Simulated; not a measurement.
# O2Rh6, r2SCAN: a self-consistent calculation at fixed positions

Program: an electronic-structure code (development build), plane waves with its own PAW datasets. The cell is a known structure type with other elements put in, at an estimated volume. It was generated, and needn't be a real material.

## Input

Lengths are in Å, energies in eV and positions fractional. Keys for the starting density, mixing and convergence are left out.

```yaml
crystal:
  lattice:
    - [5.170777, 0.0, 0.0]
    - [-2.585388, 4.478028, 0.0]
    - [0.0, 0.0, 4.124863]
  atoms:
    - { symbol: O, position: [0.3333, 0.6667, 0.25] }
    - { symbol: O, position: [0.6666, 0.3333, 0.75] }
    - { symbol: Rh, position: [0.833, 0.666, 0.25] }
    - { symbol: Rh, position: [0.167, 0.833, 0.75] }
    - { symbol: Rh, position: [0.334, 0.167, 0.25] }
    - { symbol: Rh, position: [0.167, 0.334, 0.75] }
    - { symbol: Rh, position: [0.833, 0.167, 0.25] }
    - { symbol: Rh, position: [0.666, 0.833, 0.75] }
kpoints:
  mp_grid: { grid: [4, 4, 5], shift: [0.0, 0.0, 0.5] }
magnetization:
  spin_polarized: false
scf:
  occupations: { method: fermi_dirac }
  lower_state_search: "off"
hamiltonian:
  pseudopotentials: { kind: paw }
  xc: r2scan
basis:
  ecutwfc: 500
```

## Result

- Free energy: -39617.7764 eV per cell, -4952.2220 eV per atom (its zero depends on the PAW datasets)
- Energy extrapolated to zero smearing: -39617.5722 eV per cell
- Valence electrons: 114
- k-points at the start of the run: 21
- Spin: not polarised

Electrons near each atom are the smooth valence density's integral over a sphere (radii in Å: O 0.95, Rh 1.40). The spheres may overlap, only waves up to 11 Å⁻¹ are summed, and the values aren't ionic charges.

| Atom | Electrons |
|---|---|
| O 1 | 5.45 |
| O 2 | 5.45 |
| Rh 3 | 16.51 |
| Rh 4 | 16.51 |
| Rh 5 | 16.51 |
| Rh 6 | 16.51 |
| Rh 7 | 16.51 |
| Rh 8 | 16.51 |

Long-wave Fourier components of the smooth valence density, as its integral over the cell times exp(-iG·r), in electrons:

| h k l | d, Å | Re | Im |
|---|---|---|---|
| 0 1 0 | 4.478 | 8.28 | 0.00 |
| 1 0 0 | 4.478 | 8.28 | 0.00 |
| 1 -1 0 | 4.478 | 8.28 | 0.00 |
| 0 1 1 | 3.034 | -11.1 | 0.00 |
| 0 1 -1 | 3.034 | 11.1 | 0.00 |
| 1 0 1 | 3.034 | 11.1 | 0.00 |
| 1 0 -1 | 3.034 | -11.1 | 0.00 |
| 1 -1 1 | 3.034 | -11.1 | 0.00 |
| 1 -1 -1 | 3.034 | 11.1 | 0.00 |
| 1 1 0 | 2.585 | -10.7 | 0.00 |
| 1 -2 0 | 2.585 | -10.7 | 0.00 |
| 2 -1 0 | 2.585 | -10.7 | 0.00 |
| 0 2 0 | 2.239 | -27.0 | 0.00 |
| 2 0 0 | 2.239 | -27.0 | 0.00 |

This state isn't known to be the ground state.
